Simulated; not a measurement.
# As2Sm2Cs2Se6, r2SCAN: a self-consistent calculation at fixed positions

Program: an electronic-structure code (development build), plane waves with its own PAW datasets. The cell is a known structure type with other elements put in, then strained and with its atoms displaced. It was generated, and needn't be a real material.

## Input

Lengths are in Å, energies in eV and positions fractional. Keys for the starting density, mixing and convergence are left out.

```yaml
crystal:
  lattice:
    - [4.231719, -0.083737, 0.026958]
    - [2.270567, -7.857032, 0.055706]
    - [-0.06992, 0.05928, -10.96907]
  atoms:
    - { symbol: As, position: [0.462583, 0.076094, 0.771794] }
    - { symbol: As, position: [0.608369, 0.90823, 0.261179] }
    - { symbol: Sm, position: [0.982306, 0.024242, 0.995632] }
    - { symbol: Sm, position: [0.910104, 0.986046, 0.506755] }
    - { symbol: Cs, position: [0.709243, 0.469999, 0.744075] }
    - { symbol: Cs, position: [0.211885, 0.500517, 0.290381] }
    - { symbol: Se, position: [0.423823, 0.270432, 0.965828] }
    - { symbol: Se, position: [0.527035, 0.798725, 0.464317] }
    - { symbol: Se, position: [0.676546, 0.716351, 0.065403] }
    - { symbol: Se, position: [0.400024, 0.30202, 0.527248] }
    - { symbol: Se, position: [0.029341, 0.885061, 0.747973] }
    - { symbol: Se, position: [0.85508, 0.14432, 0.242503] }
kpoints:
  mp_grid: { grid: [5, 3, 2], shift: [0.0, 0.5, 0.0] }
magnetization:
  spin_polarized: false
scf:
  occupations: { method: fermi_dirac, width: 0.0297 }
  lower_state_search: standard
hamiltonian:
  pseudopotentials: { kind: paw }
  xc: r2scan
basis:
  ecutwfc: 500
```

## Result

- Free energy: -70486.9400 eV per cell, -5873.9117 eV per atom (its zero depends on the PAW datasets)
- Energy extrapolated to zero smearing: -70486.9322 eV per cell
- Valence electrons: 176
- k-points at the start of the run: 16
- Spin: not polarised

Electrons near each atom are the smooth valence density's integral over a sphere (radii in Å: As 1.40, Sm 1.40, Cs 1.40, Se 1.40). The spheres may overlap, only waves up to 11 Å⁻¹ are summed, and the values aren't ionic charges.

| Atom | Electrons |
|---|---|
| As 1 | 13.88 |
| As 2 | 13.94 |
| Sm 3 | 13.71 |
| Sm 4 | 13.85 |
| Cs 5 | 6.72 |
| Cs 6 | 6.73 |
| Se 7 | 15.08 |
| Se 8 | 15.29 |
| Se 9 | 14.94 |
| Se 10 | 15.03 |
| Se 11 | 15.12 |
| Se 12 | 15.06 |

Long-wave Fourier components of the smooth valence density, as its integral over the cell times exp(-iG·r), in electrons:

| h k l | d, Å | Re | Im |
|---|---|---|---|
| 0 0 1 | 10.968 | -1.93 | -2.53 |
| 0 1 0 | 7.810 | 52.6 | -3.20 |
| 0 1 -1 | 6.394 | -9.26 | -8.43 |
| 0 1 1 | 6.331 | 6.58 | -3.64 |
| 0 0 2 | 5.484 | 9.21 | 2.64 |
| 0 1 -2 | 4.510 | -14.9 | -8.31 |
| 0 1 2 | 4.466 | -4.60 | 2.46 |
| 1 1 0 | 4.123 | -2.79 | 22.4 |
| 1 0 0 | 4.042 | -20.2 | 19.6 |
| 0 2 0 | 3.905 | -4.73 | 14.6 |
| 1 1 -1 | 3.879 | 8.33 | -10.0 |
| 1 1 1 | 3.841 | -11.9 | 1.49 |
| 1 0 -1 | 3.804 | -13.8 | 4.09 |
| 1 0 1 | 3.781 | 27.3 | 7.73 |

This state isn't known to be the ground state.
